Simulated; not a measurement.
# RbZn4I3, a composed functional: a self-consistent calculation at fixed positions

Program: an electronic-structure code (development build), plane waves with its own PAW datasets. The cell is a known structure type with other elements put in, then strained and with its atoms displaced. It was generated, and needn't be a real material.

## Input

Lengths are in Å, energies in eV and positions fractional. Keys for the starting density, mixing and convergence are left out.

```yaml
crystal:
  lattice:
    - [4.785322, -0.003459, 0.004493]
    - [-0.003459, 4.714897, 0.022881]
    - [0.011144, 0.056757, 11.852253]
  atoms:
    - { symbol: Rb, position: [0.987829, 0.936321, 0.508926] }
    - { symbol: Zn, position: [0.998989, 0.481455, 0.142743] }
    - { symbol: Zn, position: [0.507369, 0.03033, 0.139689] }
    - { symbol: Zn, position: [0.01051, 0.488329, 0.837655] }
    - { symbol: Zn, position: [0.512826, 0.984924, 0.847882] }
    - { symbol: I, position: [0.483544, 0.492963, 0.284401] }
    - { symbol: I, position: [0.505426, 0.436607, 0.712206] }
    - { symbol: I, position: [0.028637, 0.023602, 0.002644] }
kpoints:
  mp_grid: { grid: [4, 4, 2], shift: [0.5, 0.5, 0.0] }
magnetization:
  spin_polarized: false
scf:
  occupations: { method: fermi_dirac }
  lower_state_search: "off"
hamiltonian:
  pseudopotentials: { kind: paw }
  xc:
    exchange: { pbe: { weight: 1.0, kappa: 0.48, mu: 0.261 } }
    correlation: pbe
basis:
  ecutwfc: 420
```

## Result

- Free energy: -39195.9849 eV per cell, -4899.4981 eV per atom (its zero depends on the PAW datasets)
- Energy extrapolated to zero smearing: -39195.9115 eV per cell
- Valence electrons: 108
- k-points at the start of the run: 16
- Spin: not polarised

Electrons near each atom are the smooth valence density's integral over a sphere (radii in Å: Rb 1.40, Zn 1.40, I 1.40). The spheres may overlap, only waves up to 11 Å⁻¹ are summed, and the values aren't ionic charges.

| Atom | Electrons |
|---|---|
| Rb 1 | 7.42 |
| Zn 2 | 11.11 |
| Zn 3 | 11.09 |
| Zn 4 | 11.08 |
| Zn 5 | 11.07 |
| I 6 | 15.07 |
| I 7 | 15.11 |
| I 8 | 15.04 |

Long-wave Fourier components of the smooth valence density, as its integral over the cell times exp(-iG·r), in electrons:

| h k l | d, Å | Re | Im |
|---|---|---|---|
| 0 0 1 | 11.852 | 28.2 | 1.51 |
| 0 0 2 | 5.926 | -17.7 | -3.13 |
| 1 0 0 | 4.785 | -7.48 | -2.16 |
| 0 1 0 | 4.715 | -7.06 | -8.21 |
| 1 0 1 | 4.440 | 10.7 | -1.74 |
| 1 0 -1 | 4.434 | 13.7 | -2.49 |
| 0 1 1 | 4.395 | 15.3 | -3.61 |
| 0 1 -1 | 4.366 | 12.0 | -5.57 |
| 0 0 3 | 3.951 | -13.4 | -4.63 |
| 1 0 2 | 3.726 | 37.6 | -1.94 |
| 1 0 -2 | 3.720 | 35.5 | -0.15 |
| 0 1 2 | 3.707 | 33.5 | 4.96 |
| 0 1 -2 | 3.672 | 42.8 | 5.76 |
| 1 -1 0 | 3.361 | 1.16 | -3.34 |

This state isn't known to be the ground state.
